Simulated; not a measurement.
# Y2Cl2In2, r2SCAN: a self-consistent calculation at fixed positions

Program: an electronic-structure code (development build), plane waves with its own PAW datasets. The cell is a known structure type with other elements put in, then strained and with its atoms displaced. It was generated, and needn't be a real material.

## Input

Lengths are in Å, energies in eV and positions fractional. Keys for the starting density, mixing and convergence are left out.

```yaml
crystal:
  lattice:
    - [4.591702, -0.003901, -0.113178]
    - [2.300879, -5.890225, 0.014835]
    - [0.161077, 0.078875, -6.512578]
  atoms:
    - { symbol: "Y", position: [0.273171, 0.409866, 0.753479] }
    - { symbol: "Y", position: [0.682407, 0.639123, 0.189694] }
    - { symbol: Cl, position: [0.634462, 0.756717, 0.722245] }
    - { symbol: Cl, position: [0.364743, 0.185998, 0.27459] }
    - { symbol: In, position: [0.08619, 0.00695, 0.018453] }
    - { symbol: In, position: [0.03855, 0.995667, 0.477589] }
kpoints:
  mp_grid: { grid: [4, 3, 3], shift: [0.0, 0.0, 0.0] }
magnetization:
  spin_polarized: false
scf:
  occupations: { method: fermi_dirac, width: 0.1133 }
  lower_state_search: "off"
hamiltonian:
  pseudopotentials: { kind: paw }
  xc: r2scan
basis:
  ecutwfc: 500
```

## Result

- Free energy: -21112.7861 eV per cell, -3518.7977 eV per atom (its zero depends on the PAW datasets)
- Energy extrapolated to zero smearing: -21112.6887 eV per cell
- Valence electrons: 62
- k-points at the start of the run: 19
- Spin: not polarised

Electrons near each atom are the smooth valence density's integral over a sphere (radii in Å: Y 1.40, Cl 1.28, In 1.40). The spheres may overlap, only waves up to 11 Å⁻¹ are summed, and the values aren't ionic charges.

| Atom | Electrons |
|---|---|
| Y 1 | 8.63 |
| Y 2 | 8.69 |
| Cl 3 | 6.21 |
| Cl 4 | 6.25 |
| In 5 | 11.45 |
| In 6 | 11.43 |

Long-wave Fourier components of the smooth valence density, as its integral over the cell times exp(-iG·r), in electrons:

| h k l | d, Å | Re | Im |
|---|---|---|---|
| 0 0 1 | 6.505 | 1.69 | -2.27 |
| 0 1 0 | 5.887 | 11.8 | 2.28 |
| 0 1 -1 | 4.419 | -1.87 | 7.20 |
| 0 1 1 | 4.313 | -2.64 | -4.85 |
| 1 1 0 | 4.278 | 3.14 | -8.92 |
| 1 0 0 | 4.271 | 7.30 | -7.89 |
| 1 0 1 | 3.663 | 3.12 | -1.04 |
| 1 1 1 | 3.637 | -8.61 | -6.06 |
| 1 1 -1 | 3.515 | 6.15 | -3.23 |
| 1 0 -1 | 3.484 | -4.76 | -0.06 |
| 0 0 2 | 3.253 | -1.19 | -3.41 |
| 1 2 0 | 2.986 | 24.4 | -6.68 |
| 1 -1 0 | 2.978 | 25.9 | -3.68 |
| 0 2 0 | 2.943 | 10.0 | -2.82 |

This state isn't known to be the ground state.
